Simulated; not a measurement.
# Ba, r2SCAN: a self-consistent calculation at fixed positions

Program: an electronic-structure code (development build), plane waves with its own PAW datasets. The system is an isolated atom, molecule or cluster in a periodic box.

## Input

Lengths are in Å, energies in eV and positions fractional. Keys for the starting density, mixing and convergence are left out.

```yaml
crystal:
  lattice:
    - [9.668016, 0.0, 0.0]
    - [0.0, 11.873779, 0.0]
    - [0.0, 0.0, 8.283018]
  atoms:
    - { symbol: Ba, position: [0.228743, 0.03436, 0.429467] }
kpoints:
  mp_grid: { grid: [1, 1, 1], shift: [0.0, 0.0, 0.0] }
magnetization:
  spin_polarized: false
scf:
  occupations: { method: fermi_dirac, width: 0.0727 }
  lower_state_search: "off"
hamiltonian:
  pseudopotentials: { kind: paw }
  xc: r2scan
basis:
  ecutwfc: 500
```

## Result

- Free energy: -5962.6785 eV per cell, -5962.6785 eV per atom (its zero depends on the PAW datasets)
- Energy extrapolated to zero smearing: -5962.6783 eV per cell
- Valence electrons: 10
- k-points at the start of the run: 1
- Spin: not polarised

Electrons near each atom are the smooth valence density's integral over a sphere (radii in Å: Ba 1.40). The spheres may overlap, only waves up to 11 Å⁻¹ are summed, and the values aren't ionic charges.

| Atom | Electrons |
|---|---|
| Ba 1 | 7.18 |

Long-wave Fourier components of the smooth valence density, as its integral over the cell times exp(-iG·r), in electrons:

| h k l | d, Å | Re | Im |
|---|---|---|---|
| 0 1 0 | 11.874 | 8.80 | -1.93 |
| 1 0 0 | 9.668 | 1.13 | -8.44 |
| 0 0 1 | 8.283 | -7.20 | -3.41 |
| 1 1 0 | 7.497 | -0.64 | -7.78 |
| 1 -1 0 | 7.497 | 2.67 | -7.33 |
| 0 1 1 | 6.793 | -7.16 | -1.66 |
| 0 1 -1 | 6.793 | -5.81 | 4.50 |
| 1 0 1 | 6.290 | -3.84 | 5.91 |
| 1 0 -1 | 6.290 | 2.15 | 6.71 |
| 0 2 0 | 5.937 | 6.34 | -2.92 |
| 1 1 1 | 5.558 | -2.32 | 6.14 |
| 1 1 -1 | 5.558 | 3.29 | 5.68 |
| 1 -1 1 | 5.558 | -4.68 | 4.61 |
| 1 -1 -1 | 5.558 | 0.61 | 6.54 |

This state isn't known to be the ground state.
